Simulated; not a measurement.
# Na2CdPbSn3Y, r2SCAN: a self-consistent calculation at fixed positions

Program: an electronic-structure code (development build), plane waves with its own PAW datasets. The cell is a stack of two films. It was generated, and needn't be a real material.

## Input

Lengths are in Å, energies in eV and positions fractional. Keys for the starting density, mixing and convergence are left out.

```yaml
crystal:
  lattice:
    - [4.865357, -0.029915, 0.015922]
    - [-0.029915, 4.750623, -0.074866]
    - [0.030105, -0.141561, 9.152661]
  atoms:
    - { symbol: Na, position: [0.511521, 0.020609, 0.329144] }
    - { symbol: Cd, position: [0.007205, 0.008674, 0.112404] }
    - { symbol: Pb, position: [0.019104, 0.519442, 0.326488] }
    - { symbol: Na, position: [0.516475, 0.523999, 0.115176] }
    - { symbol: Sn, position: [0.032202, 0.275775, 0.615841] }
    - { symbol: Sn, position: [0.525683, 0.264814, 0.83115] }
    - { symbol: Sn, position: [0.040414, 0.766601, 0.834397] }
    - { symbol: "Y", position: [0.534938, 0.772399, 0.618505] }
kpoints:
  mp_grid: { grid: [4, 4, 2], shift: [0.5, 0.5, 0.0] }
magnetization:
  spin_polarized: false
scf:
  occupations: { method: fermi_dirac }
  lower_state_search: "off"
hamiltonian:
  pseudopotentials: { kind: paw }
  xc: r2scan
basis:
  ecutwfc: 500
```

## Result

- Free energy: -45142.5941 eV per cell, -5642.8243 eV per atom (its zero depends on the PAW datasets)
- Energy extrapolated to zero smearing: -45142.5476 eV per cell
- Valence electrons: 105
- k-points at the start of the run: 16
- Spin: not polarised

Electrons near each atom are the smooth valence density's integral over a sphere (radii in Å: Na 1.40, Cd 1.40, Pb 1.40, Sn 1.40, Y 1.40). The spheres may overlap, only waves up to 11 Å⁻¹ are summed, and the values aren't ionic charges.

| Atom | Electrons |
|---|---|
| Na 1 | 8.33 |
| Cd 2 | 18.75 |
| Pb 3 | 12.11 |
| Na 4 | 8.34 |
| Sn 5 | 12.27 |
| Sn 6 | 12.28 |
| Sn 7 | 12.27 |
| Y 8 | 8.87 |

Long-wave Fourier components of the smooth valence density, as its integral over the cell times exp(-iG·r), in electrons:

| h k l | d, Å | Re | Im |
|---|---|---|---|
| 0 0 1 | 9.149 | 6.76 | 1.03 |
| 1 0 0 | 4.865 | 15.2 | -2.21 |
| 0 1 0 | 4.749 | 5.63 | -2.61 |
| 0 0 2 | 4.575 | -15.7 | -8.58 |
| 1 0 1 | 4.307 | 3.79 | -6.03 |
| 1 0 -1 | 4.284 | 2.68 | 6.48 |
| 0 1 -1 | 4.269 | 5.90 | 6.24 |
| 0 1 1 | 4.162 | 10.7 | -0.87 |
| 1 -1 0 | 3.419 | 5.03 | -3.03 |
| 1 1 0 | 3.377 | 6.42 | 3.49 |
| 0 1 -2 | 3.347 | 5.36 | 7.34 |
| 1 0 2 | 3.343 | 2.12 | -8.91 |
| 1 0 -2 | 3.322 | 0.80 | 9.91 |
| 0 1 2 | 3.244 | -0.86 | -7.89 |

This state isn't known to be the ground state.
